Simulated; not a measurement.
# Y2Cl2Fe2O8, PBEsol: a self-consistent calculation at fixed positions

Program: an electronic-structure code (development build), plane waves with its own PAW datasets. The cell is a known structure type with other elements put in, at an estimated volume. It was generated, and needn't be a real material.

## Input

Lengths are in Å, energies in eV and positions fractional. Keys for the starting density, mixing and convergence are left out.

```yaml
crystal:
  lattice:
    - [4.97465323, 3.51816752, 0.0]
    - [4.97465323, -3.51816752, 0.0]
    - [1.9598482, 0.0, -6.35872186]
  atoms:
    - { symbol: "Y", position: [0.22105, 0.22105, 0.88962] }
    - { symbol: "Y", position: [0.77895, 0.77895, 0.11038] }
    - { symbol: Cl, position: [0.00979, 0.00979, 0.23778] }
    - { symbol: Cl, position: [0.99021, 0.99021, 0.76222] }
    - { symbol: Fe, position: [0.36315, 0.36315, 0.2692] }
    - { symbol: Fe, position: [0.63685, 0.63685, 0.7308] }
    - { symbol: O, position: [0.2958, 0.2958, 0.5338] }
    - { symbol: O, position: [0.7042, 0.7042, 0.4662] }
    - { symbol: O, position: [0.4583, 0.4583, 0.797] }
    - { symbol: O, position: [0.5417, 0.5417, 0.203] }
    - { symbol: O, position: [0.50958, 0.88778, 0.8468] }
    - { symbol: O, position: [0.11222, 0.49042, 0.1532] }
    - { symbol: O, position: [0.49042, 0.11222, 0.1532] }
    - { symbol: O, position: [0.88778, 0.50958, 0.8468] }
kpoints:
  mp_grid: { grid: [3, 3, 3], shift: [0.5, 0.5, 0.0] }
magnetization:
  spin_polarized: false
scf:
  occupations: { method: cold, width: 0.0624 }
  lower_state_search: "off"
hamiltonian:
  pseudopotentials: { kind: paw }
  xc: pbesol
basis:
  ecutwfc: 420
```

## Result

- Free energy: -23099.6984 eV per cell, -1649.9785 eV per atom (its zero depends on the PAW datasets)
- Energy extrapolated to zero smearing: -23099.6991 eV per cell
- Valence electrons: 116
- k-points at the start of the run: 10
- Spin: not polarised

Electrons near each atom are the smooth valence density's integral over a sphere (radii in Å: Y 1.40, Cl 1.28, Fe 1.40, O 0.95). The spheres may overlap, only waves up to 11 Å⁻¹ are summed, and the values aren't ionic charges.

| Atom | Electrons |
|---|---|
| Y 1 | 8.99 |
| Y 2 | 8.99 |
| Cl 3 | 6.23 |
| Cl 4 | 6.23 |
| Fe 5 | 17.88 |
| Fe 6 | 17.88 |
| O 7 | 5.56 |
| O 8 | 5.56 |
| O 9 | 5.56 |
| O 10 | 5.56 |
| O 11 | 5.61 |
| O 12 | 5.61 |
| O 13 | 5.61 |
| O 14 | 5.61 |

Long-wave Fourier components of the smooth valence density, as its integral over the cell times exp(-iG·r), in electrons:

| h k l | d, Å | Re | Im |
|---|---|---|---|
| 0 0 1 | 6.359 | 16.2 | 0.00 |
| 0 1 0 | 5.656 | -20.1 | 0.00 |
| 1 0 0 | 5.656 | -20.1 | 0.00 |
| 1 1 0 | 4.754 | -24.3 | 0.00 |
| 0 1 1 | 4.650 | -9.12 | 0.00 |
| 1 0 1 | 4.650 | -9.12 | 0.00 |
| 1 1 1 | 4.495 | 24.5 | 0.00 |
| 0 1 -1 | 3.900 | 15.7 | 0.00 |
| 1 0 -1 | 3.900 | 15.7 | 0.00 |
| 1 -1 0 | 3.518 | 50.1 | 0.00 |
| 1 1 -1 | 3.362 | -34.5 | 0.00 |
| 0 0 2 | 3.179 | -33.3 | 0.00 |
| 1 1 2 | 3.098 | -6.02 | 0.00 |
| 1 -1 -1 | 3.078 | -7.31 | 0.00 |

This state isn't known to be the ground state.
